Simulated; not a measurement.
# Tm2Si2Al, PBE: a self-consistent calculation at fixed positions

Program: an electronic-structure code (development build), plane waves with its own PAW datasets. The cell is strained, with displaced atoms. It was generated, and needn't be a real material.

## Input

Lengths are in Å, energies in eV and positions fractional. Keys for the starting density, mixing and convergence are left out.

```yaml
crystal:
  lattice:
    - [0.00267, 0.000483, 3.955012]
    - [4.270491, -2.832149, 1.979991]
    - [4.277764, 2.846801, -1.974325]
  atoms:
    - { symbol: Tm, position: [0.527457, 0.704693, 0.730474] }
    - { symbol: Tm, position: [0.483926, 0.288479, 0.279391] }
    - { symbol: Si, position: [0.795657, 0.70427, 0.300384] }
    - { symbol: Si, position: [0.216726, 0.300503, 0.71183] }
    - { symbol: Al, position: [0.998012, 0.996556, 0.991936] }
kpoints:
  mp_grid: { grid: [6, 4, 4], shift: [0.5, 0.0, 0.0] }
magnetization:
  spin_polarized: false
scf:
  occupations: { method: fermi_dirac }
  lower_state_search: "off"
hamiltonian:
  pseudopotentials: { kind: paw }
  xc: pbe
basis:
  ecutwfc: 420
```

## Result

- Free energy: -27634.5303 eV per cell, -5526.9061 eV per atom (its zero depends on the PAW datasets)
- Energy extrapolated to zero smearing: -27634.1577 eV per cell
- Valence electrons: 57
- k-points at the start of the run: 48
- Spin: not polarised

Electrons near each atom are the smooth valence density's integral over a sphere (radii in Å: Tm 1.40, Si 1.40, Al 1.40). The spheres may overlap, only waves up to 11 Å⁻¹ are summed, and the values aren't ionic charges.

| Atom | Electrons |
|---|---|
| Tm 1 | 20.99 |
| Tm 2 | 20.97 |
| Si 3 | 3.55 |
| Si 4 | 3.57 |
| Al 5 | 2.21 |

Long-wave Fourier components of the smooth valence density, as its integral over the cell times exp(-iG·r), in electrons:

| h k l | d, Å | Re | Im |
|---|---|---|---|
| 0 0 1 | 4.738 | -5.65 | 0.33 |
| 0 1 0 | 4.723 | -9.92 | -0.15 |
| 0 1 1 | 4.274 | -28.3 | 0.19 |
| 1 1 0 | 3.591 | 1.93 | 0.17 |
| 1 0 -1 | 3.588 | 7.49 | -0.09 |
| 1 0 0 | 3.246 | -31.2 | 1.15 |
| 1 1 -1 | 3.245 | -31.3 | -0.58 |
| 0 1 -1 | 2.840 | 29.0 | 1.54 |
| 1 1 1 | 2.589 | 28.0 | -1.26 |
| 1 0 -2 | 2.586 | 26.4 | 0.68 |
| 1 2 0 | 2.583 | 27.1 | 0.17 |
| 1 -1 -1 | 2.581 | 24.9 | -0.65 |
| 0 1 2 | 2.550 | 15.2 | -0.57 |
| 0 2 1 | 2.543 | 17.6 | 0.25 |

This state isn't known to be the ground state.
